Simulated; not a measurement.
# Ru4Ti4, r2SCAN: a self-consistent calculation at fixed positions

Program: an electronic-structure code (development build), plane waves with its own PAW datasets. The cell is strained, with displaced atoms. It was generated, and needn't be a real material.

## Input

Lengths are in Å, energies in eV and positions fractional. Keys for the starting density, mixing and convergence are left out.

```yaml
crystal:
  lattice:
    - [2.906864, 0.088831, -2.989802]
    - [0.129691, 6.053305, -0.047971]
    - [3.052528, 0.04086, 3.135465]
  atoms:
    - { symbol: Ru, position: [0.01405, 0.01183, 0.002518] }
    - { symbol: Ru, position: [0.00993, 0.470342, 0.96975] }
    - { symbol: Ru, position: [0.516823, 0.999471, 0.505097] }
    - { symbol: Ru, position: [0.518158, 0.508364, 0.503868] }
    - { symbol: Ti, position: [0.01441, 0.244078, 0.526898] }
    - { symbol: Ti, position: [0.981414, 0.755526, 0.538161] }
    - { symbol: Ti, position: [0.493112, 0.227323, 0.016176] }
    - { symbol: Ti, position: [0.493344, 0.752445, 0.996961] }
kpoints:
  mp_grid: { grid: [4, 3, 4], shift: [0.5, 0.0, 0.5] }
magnetization:
  spin_polarized: false
scf:
  occupations: { method: fermi_dirac }
  lower_state_search: "off"
hamiltonian:
  pseudopotentials: { kind: paw }
  xc: r2scan
basis:
  ecutwfc: 500
```

## Result

- Free energy: -33585.4835 eV per cell, -4198.1854 eV per atom (its zero depends on the PAW datasets)
- Energy extrapolated to zero smearing: -33585.4364 eV per cell
- Valence electrons: 112
- k-points at the start of the run: 24
- Spin: not polarised

Electrons near each atom are the smooth valence density's integral over a sphere (radii in Å: Ru 1.40, Ti 1.40). The spheres may overlap, only waves up to 11 Å⁻¹ are summed, and the values aren't ionic charges.

| Atom | Electrons |
|---|---|
| Ru 1 | 15.61 |
| Ru 2 | 15.50 |
| Ru 3 | 15.57 |
| Ru 4 | 15.42 |
| Ti 5 | 11.51 |
| Ti 6 | 11.41 |
| Ti 7 | 11.52 |
| Ti 8 | 11.29 |

Long-wave Fourier components of the smooth valence density, as the integral over the cell of the density times exp(-iG·r), in electrons:

| h k l | d, Å | Re | Im |
|---|---|---|---|
| 0 1 0 | 6.048 | 2.58 | -2.77 |
| 0 0 1 | 4.374 | 0.13 | 5.90 |
| 1 0 0 | 4.166 | -0.01 | 0.31 |
| 0 1 1 | 3.578 | -0.14 | -5.43 |
| 0 1 -1 | 3.511 | 2.25 | -1.09 |
| 1 1 0 | 3.501 | -2.58 | -4.00 |
| 1 -1 0 | 3.365 | 1.35 | 3.05 |
| 1 0 -1 | 3.060 | 9.97 | -9.30 |
| 0 2 0 | 3.024 | 9.21 | -0.73 |
| 1 0 1 | 2.975 | 9.45 | 0.30 |
| 1 1 -1 | 2.749 | -0.52 | -0.02 |
| 1 1 1 | 2.717 | 0.56 | -3.86 |
| 1 -1 -1 | 2.711 | -1.67 | 2.86 |
| 1 -1 1 | 2.624 | -3.16 | 0.12 |

This state isn't known to be the ground state.
